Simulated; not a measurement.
# Al4Cu2I2, PBE with spin-orbit coupling: a self-consistent calculation at fixed positions

Program: an electronic-structure code (development build), plane waves with its own PAW datasets. The cell is a known structure type with other elements put in, then strained and with its atoms displaced. It was generated, and needn't be a real material.

## Input

Lengths are in Å, energies in eV and positions fractional. Keys for the starting density, mixing and convergence are left out.

```yaml
crystal:
  lattice:
    - [4.434504, 0.022853, -0.150307]
    - [2.190864, -5.131778, 0.069095]
    - [0.266902, 0.221829, -7.961132]
  atoms:
    - { symbol: Al, position: [0.356478, 0.286179, 0.944365] }
    - { symbol: Al, position: [0.629669, 0.715247, 0.442624] }
    - { symbol: Al, position: [0.646483, 0.706592, 0.049046] }
    - { symbol: Al, position: [0.351196, 0.286679, 0.552829] }
    - { symbol: Cu, position: [0.774308, 0.430662, 0.754498] }
    - { symbol: Cu, position: [0.219322, 0.554273, 0.24572] }
    - { symbol: I, position: [0.056324, 0.87461, 0.741019] }
    - { symbol: I, position: [0.937834, 0.133633, 0.24721] }
kpoints:
  mp_grid: { grid: [5, 4, 3], shift: [0.5, 0.0, 0.5] }
magnetization:
  noncollinear: true
  spin_orbit: true
scf:
  occupations: { method: gaussian, width: 0.0807 }
hamiltonian:
  pseudopotentials: { kind: paw_fr }
  xc: pbe
basis:
  ecutwfc: 420
```

## Result

- Free energy: -30430.6124 eV per cell, -3803.8265 eV per atom (its zero depends on the PAW datasets)
- Energy extrapolated to zero smearing: -30430.6051 eV per cell
- Valence electrons: 84
- k-points at the start of the run: 31
- Spin: spinor wavefunctions, with every site's spin moment under 0.01 μB

Electrons near each atom are the smooth valence density's integral over a sphere (radii in Å: Al 1.40, Cu 1.40, I 1.40). The spheres may overlap, only waves up to 11 Å⁻¹ are summed, and the values aren't ionic charges.

| Atom | Electrons |
|---|---|
| Al 1 | 1.75 |
| Al 2 | 1.71 |
| Al 3 | 1.73 |
| Al 4 | 1.72 |
| Cu 5 | 18.36 |
| Cu 6 | 18.34 |
| I 7 | 15.03 |
| I 8 | 15.04 |

Long-wave Fourier components of the smooth valence density, as its integral over the cell times exp(-iG·r), in electrons:

| h k l | d, Å | Re | Im |
|---|---|---|---|
| 0 0 1 | 7.938 | 0.42 | 0.01 |
| 0 1 0 | 5.137 | -14.3 | -2.01 |
| 0 1 -1 | 4.426 | 3.30 | -1.80 |
| 0 1 1 | 4.208 | -5.73 | 0.34 |
| 1 0 0 | 4.077 | 26.0 | 0.47 |
| 1 1 0 | 4.054 | 26.7 | 0.21 |
| 0 0 2 | 3.969 | -53.3 | -1.64 |
| 1 0 1 | 3.756 | -21.8 | -0.03 |
| 1 1 1 | 3.670 | 19.5 | 1.73 |
| 1 1 -1 | 3.554 | -19.9 | -2.42 |
| 1 0 -1 | 3.509 | 21.2 | 0.86 |
| 0 1 -2 | 3.229 | 11.4 | 2.85 |
| 0 1 2 | 3.060 | 13.8 | 0.61 |
| 1 0 2 | 2.971 | -26.2 | -1.94 |

This state isn't known to be the ground state.
